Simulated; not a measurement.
# Er2O2Se, r2SCAN: a self-consistent calculation at fixed positions

Program: an electronic-structure code (development build), plane waves with its own PAW datasets. The cell is a known structure type with other elements put in, at an estimated volume. It was generated, and needn't be a real material.

## Input

Lengths are in Å, energies in eV and positions fractional. Keys for the starting density, mixing and convergence are left out.

```yaml
crystal:
  lattice:
    - [3.797004, 0.0, 0.0]
    - [-1.898502, 3.288303, 0.0]
    - [0.0, 0.0, 6.568566]
  atoms:
    - { symbol: Er, position: [0.33333, 0.66666, 0.2783] }
    - { symbol: Er, position: [0.66666, 0.33333, 0.7217] }
    - { symbol: O, position: [0.33333, 0.66666, 0.642] }
    - { symbol: O, position: [0.66666, 0.33333, 0.358] }
    - { symbol: Se, position: [0.0, 0.0, 0.0] }
kpoints:
  mp_grid: { grid: [6, 6, 3], shift: [0.0, 0.0, 0.0] }
magnetization:
  spin_polarized: false
scf:
  occupations: { method: gaussian, width: 0.2792 }
hamiltonian:
  pseudopotentials: { kind: paw }
  xc: r2scan
basis:
  ecutwfc: 500
```

## Result

- Free energy: -30818.3756 eV per cell, -6163.6751 eV per atom (its zero depends on the PAW datasets)
- Energy extrapolated to zero smearing: -30817.9714 eV per cell
- Valence electrons: 72
- k-points at the start of the run: 56 (the crystal's symmetry wasn't imposed)
- Spin: not polarised

Electrons near each atom are the smooth valence density's integral over a sphere (radii in Å: Er 1.40, O 0.95, Se 1.40). The spheres may overlap, only waves up to 11 Å⁻¹ are summed, and the values aren't ionic charges.

| Atom | Electrons |
|---|---|
| Er 1 | 20.02 |
| Er 2 | 20.02 |
| O 3 | 5.73 |
| O 4 | 5.73 |
| Se 5 | 15.27 |

Long-wave Fourier components of the smooth valence density, as its integral over the cell times exp(-iG·r), in electrons:

| h k l | d, Å | Re | Im |
|---|---|---|---|
| 0 0 1 | 6.569 | 0.53 | 0.00 |
| 0 1 0 | 3.288 | -8.59 | 0.00 |
| 1 0 0 | 3.288 | -8.58 | -0.01 |
| 1 -1 0 | 3.288 | -8.58 | -0.01 |
| 0 0 2 | 3.284 | -19.1 | 0.00 |
| 0 1 1 | 2.940 | 34.5 | 0.00 |
| 0 1 -1 | 2.940 | -2.04 | 0.00 |
| 1 0 1 | 2.940 | -2.05 | -0.01 |
| 1 0 -1 | 2.940 | 34.5 | 0.01 |
| 1 -1 1 | 2.940 | 34.5 | 0.01 |
| 1 -1 -1 | 2.940 | -2.05 | -0.01 |
| 0 1 2 | 2.324 | 19.9 | 0.00 |
| 0 1 -2 | 2.324 | 21.9 | 0.00 |
| 1 0 2 | 2.324 | 21.8 | 0.00 |

This state isn't known to be the ground state.
